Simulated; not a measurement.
# Au4Br3, a composed functional: a self-consistent calculation at fixed positions

Program: an electronic-structure code (development build), plane waves with its own PAW datasets. The cell is a crystal's, with a point defect. It was generated, and needn't be a real material.

## Input

Lengths are in Å, energies in eV and positions fractional. Keys for the starting density, mixing and convergence are left out.

```yaml
crystal:
  lattice:
    - [-3.453107, 3.501453, 4.668023]
    - [3.445946, -3.579864, 4.721468]
    - [3.456654, 3.583411, -4.72684]
  atoms:
    - { symbol: Au, position: [0.996694, 0.984829, 0.002331] }
    - { symbol: Au, position: [0.992668, 0.477808, 0.989361] }
    - { symbol: Au, position: [0.464147, 0.015984, 0.475377] }
    - { symbol: Au, position: [8.5e-05, 0.009045, 0.513428] }
    - { symbol: Br, position: [0.167924, 0.425476, 0.763761] }
    - { symbol: Br, position: [0.610007, 0.814321, 0.790245] }
    - { symbol: Br, position: [0.801537, 0.554596, 0.255664] }
kpoints:
  mp_grid: { grid: [3, 3, 4], shift: [0.5, 0.0, 0.0] }
magnetization:
  spin_polarized: false
scf:
  occupations: { method: methfessel_paxton, width: 0.0898 }
  lower_state_search: "off"
hamiltonian:
  pseudopotentials: { kind: paw }
  xc: { exchange: r2scan, correlation: pbe }
basis:
  ecutwfc: 500
```

## Result

- Free energy: -61020.9118 eV per cell, -8717.2731 eV per atom (its zero depends on the PAW datasets)
- Energy extrapolated to zero smearing: -61020.9115 eV per cell
- Valence electrons: 97
- k-points at the start of the run: 19
- Spin: not polarised

Electrons near each atom are the smooth valence density's integral over a sphere (radii in Å: Au 1.40, Br 1.40). The spheres may overlap, only waves up to 11 Å⁻¹ are summed, and the values aren't ionic charges.

| Atom | Electrons |
|---|---|
| Au 1 | 17.85 |
| Au 2 | 17.84 |
| Au 3 | 17.56 |
| Au 4 | 17.79 |
| Br 5 | 6.41 |
| Br 6 | 6.32 |
| Br 7 | 6.10 |

Long-wave Fourier components of the smooth valence density, as its integral over the cell times exp(-iG·r), in electrons:

| h k l | d, Å | Re | Im |
|---|---|---|---|
| 0 1 -1 | 5.701 | -31.4 | 2.91 |
| 1 0 0 | 5.610 | 33.1 | 1.40 |
| 1 0 -1 | 5.565 | 25.3 | 3.45 |
| 0 1 0 | 5.557 | 24.9 | 1.12 |
| 0 0 1 | 4.946 | 1.65 | 4.54 |
| 1 -1 0 | 4.941 | 2.07 | 0.94 |
| 1 1 -1 | 4.694 | 3.03 | 4.43 |
| 1 -1 1 | 3.542 | -11.8 | 7.95 |
| 1 -1 -1 | 3.451 | 10.7 | 2.27 |
| 1 1 -2 | 3.427 | 7.00 | 9.55 |
| 0 2 -1 | 3.421 | 7.07 | 14.3 |
| 2 0 -1 | 3.386 | -7.54 | -6.60 |
| 1 1 0 | 3.384 | -7.78 | -5.63 |
| 0 1 -2 | 3.003 | 27.4 | -3.91 |

This state isn't known to be the ground state.
